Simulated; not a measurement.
# PbYPd2, r2SCAN: a self-consistent calculation at fixed positions

Program: an electronic-structure code (development build), plane waves with its own PAW datasets. The cell is a known structure type with other elements put in, then strained and with its atoms displaced. It was generated, and needn't be a real material.

## Input

Lengths are in Å, energies in eV and positions fractional. Keys for the starting density, mixing and convergence are left out.

```yaml
crystal:
  lattice:
    - [0.013714, 3.498258, 3.457335]
    - [3.480149, 0.034155, 3.436893]
    - [3.503712, 3.501379, 0.010593]
  atoms:
    - { symbol: Pb, position: [0.012324, 0.981812, 0.998321] }
    - { symbol: "Y", position: [0.557468, 0.47434, 0.472816] }
    - { symbol: Pd, position: [0.228709, 0.2613, 0.269806] }
    - { symbol: Pd, position: [0.742956, 0.733349, 0.739754] }
kpoints:
  mp_grid: { grid: [5, 5, 5], shift: [0.5, 0.0, 0.5] }
magnetization:
  spin_polarized: false
scf:
  occupations: { method: fermi_dirac }
  lower_state_search: "off"
hamiltonian:
  pseudopotentials: { kind: paw }
  xc: r2scan
basis:
  ecutwfc: 500
```

## Result

- Free energy: -29754.8671 eV per cell, -7438.7168 eV per atom (its zero depends on the PAW datasets)
- Energy extrapolated to zero smearing: -29754.8356 eV per cell
- Valence electrons: 61
- k-points at the start of the run: 63
- Spin: not polarised

Electrons near each atom are the smooth valence density's integral over a sphere (radii in Å: Pb 1.40, Y 1.40, Pd 1.40). The spheres may overlap, only waves up to 11 Å⁻¹ are summed, and the values aren't ionic charges.

| Atom | Electrons |
|---|---|
| Pb 1 | 12.11 |
| Y 2 | 8.87 |
| Pd 3 | 17.31 |
| Pd 4 | 17.30 |

Long-wave Fourier components of the smooth valence density, as the integral over the cell of the density times exp(-iG·r), in electrons:

| h k l | d, Å | Re | Im |
|---|---|---|---|
| 1 1 1 | 4.029 | 6.58 | 0.95 |
| 0 0 1 | 4.012 | 0.17 | -1.00 |
| 1 0 0 | 4.008 | 4.41 | 1.83 |
| 0 1 0 | 3.976 | 0.29 | -0.06 |
| 0 1 1 | 3.485 | -11.3 | 3.45 |
| 1 0 1 | 3.482 | -11.3 | -3.30 |
| 1 1 0 | 3.442 | -11.2 | -3.65 |
| 1 1 2 | 2.477 | 28.9 | 1.78 |
| 2 1 1 | 2.459 | 28.6 | 1.51 |
| 1 0 -1 | 2.452 | 28.3 | -0.23 |
| 1 -1 0 | 2.450 | 28.3 | -1.68 |
| 1 2 1 | 2.445 | 28.4 | 3.19 |
| 0 1 -1 | 2.437 | 28.9 | 1.46 |
| 2 1 2 | 2.109 | -1.32 | 0.20 |

This state isn't known to be the ground state.
